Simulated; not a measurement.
# Bi2Te2S, PBEsol: a self-consistent calculation at fixed positions

Program: an electronic-structure code (development build), plane waves with its own PAW datasets. The cell is a slab in vacuum. It was generated, and needn't be a real material.

## Input

Lengths are in Å, energies in eV and positions fractional. Keys for the starting density, mixing and convergence are left out.

```yaml
crystal:
  lattice:
    - [4.454282, 0.0, 0.0]
    - [-0.024316, -10.68947, 0.0]
    - [0.0, 0.0, 19.90296832]
  atoms:
    - { symbol: Bi, position: [0.528502, 0.180694, 0.42707198] }
    - { symbol: Bi, position: [0.071688, 0.875666, 0.53007608] }
    - { symbol: Te, position: [0.055882, 0.393797, 0.46354244] }
    - { symbol: Te, position: [0.560232, 0.681237, 0.49158231] }
    - { symbol: S, position: [0.558713, 0.075022, 0.57292803] }
kpoints:
  mp_grid: { grid: [4, 2, 1], shift: [0.0, 0.0, 0.0] }
magnetization:
  spin_polarized: false
scf:
  occupations: { method: methfessel_paxton, width: 0.0191 }
  lower_state_search: "off"
hamiltonian:
  pseudopotentials: { kind: paw }
  xc: pbesol
efield:
  axis: 3
  dipole_correction: true
basis:
  ecutwfc: 420
```

## Result

- Free energy: -39168.6254 eV per cell, -7833.7251 eV per atom (its zero depends on the PAW datasets)
- Energy extrapolated to zero smearing: -39168.6253 eV per cell
- Valence electrons: 68
- k-points at the start of the run: 6
- Spin: not polarised

Electrons near each atom are the smooth valence density's integral over a sphere (radii in Å: Bi 1.40, Te 1.40, S 1.32). The spheres may overlap, only waves up to 11 Å⁻¹ are summed, and the values aren't ionic charges.

| Atom | Electrons |
|---|---|
| Bi 1 | 12.57 |
| Bi 2 | 12.54 |
| Te 3 | 13.86 |
| Te 4 | 13.94 |
| S 5 | 4.92 |

Long-wave Fourier components of the smooth valence density, as its integral over the cell times exp(-iG·r), in electrons:

| h k l | d, Å | Re | Im |
|---|---|---|---|
| 0 0 1 | 19.903 | -64.0 | -5.48 |
| 0 1 0 | 10.690 | 2.50 | -1.06 |
| 0 0 2 | 9.951 | 53.4 | 9.67 |
| 0 1 1 | 9.417 | -8.96 | 3.96 |
| 0 1 -1 | 9.417 | 6.02 | -5.12 |
| 0 1 2 | 7.284 | 12.1 | -3.62 |
| 0 1 -2 | 7.284 | -14.5 | 13.3 |
| 0 0 3 | 6.634 | -39.1 | -11.8 |
| 0 1 3 | 5.637 | -11.9 | 1.17 |
| 0 1 -3 | 5.637 | 20.9 | -21.7 |
| 0 2 0 | 5.345 | -10.3 | 1.77 |
| 0 2 1 | 5.162 | 7.76 | 1.74 |
| 0 2 -1 | 5.162 | 11.8 | -6.79 |
| 0 0 4 | 4.976 | 24.5 | 11.7 |

This state isn't known to be the ground state.
